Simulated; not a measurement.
# MoCl6K2, r2SCAN with spin-orbit coupling: a self-consistent calculation at fixed positions

Program: an electronic-structure code (development build), plane waves with its own PAW datasets. The cell is strained, with displaced atoms. It was generated, and needn't be a real material.

## Input

Lengths are in Å, energies in eV and positions fractional. Keys for the starting density, mixing and convergence are left out.

```yaml
crystal:
  lattice:
    - [0.125436, 4.818242, 4.826872]
    - [5.204778, -0.151645, 5.103953]
    - [5.014788, 4.905333, 0.038345]
  atoms:
    - { symbol: Mo, position: [0.014024, 0.002439, 0.003175] }
    - { symbol: Cl, position: [0.755239, 0.221963, 0.218836] }
    - { symbol: Cl, position: [0.248083, 0.779279, 0.205573] }
    - { symbol: Cl, position: [0.227069, 0.780727, 0.772713] }
    - { symbol: Cl, position: [0.760164, 0.231582, 0.774727] }
    - { symbol: Cl, position: [0.22334, 0.261734, 0.7527] }
    - { symbol: Cl, position: [0.781077, 0.772641, 0.218503] }
    - { symbol: K, position: [0.257888, 0.26706, 0.227592] }
    - { symbol: K, position: [0.745212, 0.743506, 0.743203] }
kpoints:
  mp_grid: { grid: [3, 3, 3], shift: [0.5, 0.5, 0.5] }
magnetization:
  noncollinear: true
  spin_orbit: true
scf:
  occupations: { method: fermi_dirac, width: 0.0468 }
hamiltonian:
  pseudopotentials: { kind: paw_fr }
  xc: r2scan
basis:
  ecutwfc: 500
```

## Result

- Free energy: -14558.1822 eV per cell, -1617.5758 eV per atom (its zero depends on the PAW datasets)
- Energy extrapolated to zero smearing: -14558.1369 eV per cell
- Valence electrons: 74
- k-points at the start of the run: 14
- Spin: spinor wavefunctions, with every site's spin moment under 0.01 μB

Electrons near each atom are the smooth valence density's integral over a sphere (radii in Å: Mo 1.40, Cl 1.28, K 1.40). The spheres may overlap, only waves up to 11 Å⁻¹ are summed, and the values aren't ionic charges.

| Atom | Electrons |
|---|---|
| Mo 1 | 13.10 |
| Cl 2 | 6.37 |
| Cl 3 | 6.39 |
| Cl 4 | 6.32 |
| Cl 5 | 6.29 |
| Cl 6 | 6.28 |
| Cl 7 | 6.32 |
| K 8 | 7.78 |
| K 9 | 7.78 |

Long-wave Fourier components of the smooth valence density, as its integral over the cell times exp(-iG·r), in electrons:

| h k l | d, Å | Re | Im |
|---|---|---|---|
| 0 1 0 | 5.984 | 14.9 | -0.33 |
| 1 1 1 | 5.743 | 17.9 | -1.05 |
| 0 0 1 | 5.691 | 17.8 | 0.27 |
| 1 0 0 | 5.555 | 14.2 | -0.91 |
| 0 1 1 | 5.039 | 8.79 | -1.28 |
| 1 1 0 | 4.935 | 8.18 | 0.64 |
| 1 0 1 | 4.933 | 8.25 | -0.96 |
| 1 2 1 | 3.642 | 12.6 | -0.64 |
| 0 1 -1 | 3.575 | 12.4 | 0.80 |
| 1 -1 0 | 3.544 | 12.0 | -0.19 |
| 1 1 2 | 3.506 | 12.7 | -0.47 |
| 1 0 -1 | 3.420 | 11.8 | -1.82 |
| 2 1 1 | 3.408 | 11.4 | 0.20 |
| 0 2 1 | 3.105 | 5.41 | -0.40 |

A later search on this cell and these settings reached a state 81 meV per atom lower, so the state above isn't the ground state.
